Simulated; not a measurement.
# TbO2, r2SCAN: a self-consistent calculation at fixed positions

Program: an electronic-structure code (development build), plane waves with its own PAW datasets. The cell is a known structure type with other elements put in, at an estimated volume. It was generated, and needn't be a real material.

## Input

Lengths are in Å, energies in eV and positions fractional. Keys for the starting density, mixing and convergence are left out.

```yaml
crystal:
  lattice:
    - [0.0, 2.54311167, 2.54311167]
    - [2.54311167, 0.0, 2.54311167]
    - [2.54311167, 2.54311167, 0.0]
  atoms:
    - { symbol: Tb, position: [0.0, 0.0, 0.0], spin: 7.0 }
    - { symbol: O, position: [0.25, 0.25, 0.25] }
    - { symbol: O, position: [0.75, 0.75, 0.75] }
kpoints:
  mp_grid: { grid: [6, 6, 6], shift: [0.0, 0.0, 0.0] }
magnetization:
  spin_polarized: true
scf:
  occupations: { method: fermi_dirac, width: 0.0332 }
hamiltonian:
  pseudopotentials: { kind: paw }
  xc: r2scan
basis:
  ecutwfc: 500
```

## Result

- Free energy: -11098.7601 eV per cell, -3699.5867 eV per atom (its zero depends on the PAW datasets)
- Energy extrapolated to zero smearing: -11098.7601 eV per cell
- Valence electrons: 31
- k-points at the start of the run: 16
- Spin: collinear
- Total spin moment of the cell: about 7.0 μB

Electrons near each atom are the smooth valence density's integral over a sphere (radii in Å: Tb 1.40, O 0.95). The spheres may overlap, only waves up to 11 Å⁻¹ are summed, and the values aren't ionic charges. The spin moments are the program's own, from other spheres that don't overlap.

| Atom | Electrons | Spin moment, μB |
|---|---|---|
| Tb 1 | 17.09 | 6.43 |
| O 2 | 5.83 | 0.25 |
| O 3 | 5.83 | 0.25 |

Long-wave Fourier components of the smooth valence density, as its integral over the cell times exp(-iG·r), in electrons:

| h k l | d, Å | Re | Im |
|---|---|---|---|
| 0 0 1 | 2.937 | 11.2 | 0.00 |
| 0 1 0 | 2.937 | 11.2 | 0.00 |
| 1 0 0 | 2.937 | 11.2 | 0.00 |
| 1 1 1 | 2.937 | 11.2 | 0.00 |
| 0 1 1 | 2.543 | 1.75 | 0.00 |
| 1 0 1 | 2.543 | 1.75 | 0.00 |
| 1 1 0 | 2.543 | 1.75 | 0.00 |
| 1 2 1 | 1.798 | 11.6 | 0.00 |
| 2 1 1 | 1.798 | 11.6 | 0.00 |
| 0 1 -1 | 1.798 | 11.6 | 0.00 |
| 1 0 -1 | 1.798 | 11.6 | 0.00 |
| 1 1 2 | 1.798 | 11.6 | 0.00 |
| 1 -1 0 | 1.798 | 11.6 | 0.00 |
| 0 1 2 | 1.534 | 4.68 | 0.00 |

This state isn't known to be the ground state. An open f shell has many self-consistent states, and a run often ends in a higher one.
